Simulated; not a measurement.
# Zr4Os8, LDA with spin-orbit coupling: a self-consistent calculation at fixed positions

Program: an electronic-structure code (development build), plane waves with its own PAW datasets. The cell is a known structure type with other elements put in, at an estimated volume. It was generated, and needn't be a real material.

## Input

Lengths are in Å, energies in eV and positions fractional. Keys for the starting density, mixing and convergence are left out.

```yaml
crystal:
  lattice:
    - [5.255734, 0.0, 0.0]
    - [-2.627867, 4.551599, 0.0]
    - [0.0, 0.0, 8.584398]
  atoms:
    - { symbol: Zr, position: [0.3333, 0.6667, 0.058] }
    - { symbol: Zr, position: [0.6666, 0.3333, 0.558] }
    - { symbol: Zr, position: [0.3333, 0.6667, 0.442] }
    - { symbol: Zr, position: [0.6667, 0.3334, 0.942] }
    - { symbol: Os, position: [0.833, 0.666, 0.25] }
    - { symbol: Os, position: [0.167, 0.833, 0.75] }
    - { symbol: Os, position: [0.334, 0.167, 0.25] }
    - { symbol: Os, position: [0.167, 0.334, 0.75] }
    - { symbol: Os, position: [0.833, 0.167, 0.25] }
    - { symbol: Os, position: [0.666, 0.833, 0.75] }
    - { symbol: Os, position: [0.0, 0.0, 0.0] }
    - { symbol: Os, position: [0.0, 0.0, 0.5] }
kpoints:
  mp_grid: { grid: [4, 4, 2], shift: [0.0, 0.0, 0.0] }
magnetization:
  noncollinear: true
  spin_orbit: true
scf:
  occupations: { method: fermi_dirac, width: 0.0182 }
hamiltonian:
  pseudopotentials: { kind: paw_fr }
  xc: lda
basis:
  ecutwfc: 420
```

## Result

- Free energy: -105490.2746 eV per cell, -8790.8562 eV per atom (its zero depends on the PAW datasets)
- Energy extrapolated to zero smearing: -105490.2702 eV per cell
- Valence electrons: 176
- k-points at the start of the run: 14
- Spin: spinor wavefunctions, with every site's spin moment under 0.01 μB

Electrons near each atom are the smooth valence density's integral over a sphere (radii in Å: Zr 1.40, Os 1.40). The spheres may overlap, only waves up to 11 Å⁻¹ are summed, and the values aren't ionic charges.

| Atom | Electrons |
|---|---|
| Zr 1 | 10.02 |
| Zr 2 | 10.02 |
| Zr 3 | 10.02 |
| Zr 4 | 10.02 |
| Os 5 | 15.08 |
| Os 6 | 15.08 |
| Os 7 | 15.08 |
| Os 8 | 15.08 |
| Os 9 | 15.08 |
| Os 10 | 15.08 |
| Os 11 | 15.09 |
| Os 12 | 15.09 |

Long-wave Fourier components of the smooth valence density, as its integral over the cell times exp(-iG·r), in electrons:

| h k l | d, Å | Re | Im |
|---|---|---|---|
| 1 -1 0 | 4.552 | 19.7 | -0.01 |
| 1 0 0 | 4.552 | 19.7 | 0.00 |
| 0 1 0 | 4.552 | 19.7 | 0.00 |
| 0 0 2 | 4.292 | -23.3 | 0.00 |
| 1 -1 1 | 4.021 | -10.4 | 0.00 |
| 1 -1 -1 | 4.021 | 10.4 | 0.00 |
| 1 0 1 | 4.021 | 10.4 | 0.00 |
| 1 0 -1 | 4.021 | -10.4 | 0.00 |
| 0 1 1 | 4.021 | -10.4 | 0.00 |
| 0 1 -1 | 4.021 | 10.4 | 0.00 |
| 1 -1 2 | 3.123 | 0.44 | 0.00 |
| 1 -1 -2 | 3.123 | 0.44 | 0.00 |
| 0 1 2 | 3.123 | 0.44 | 0.00 |
| 0 1 -2 | 3.123 | 0.44 | 0.00 |

This state isn't known to be the ground state.
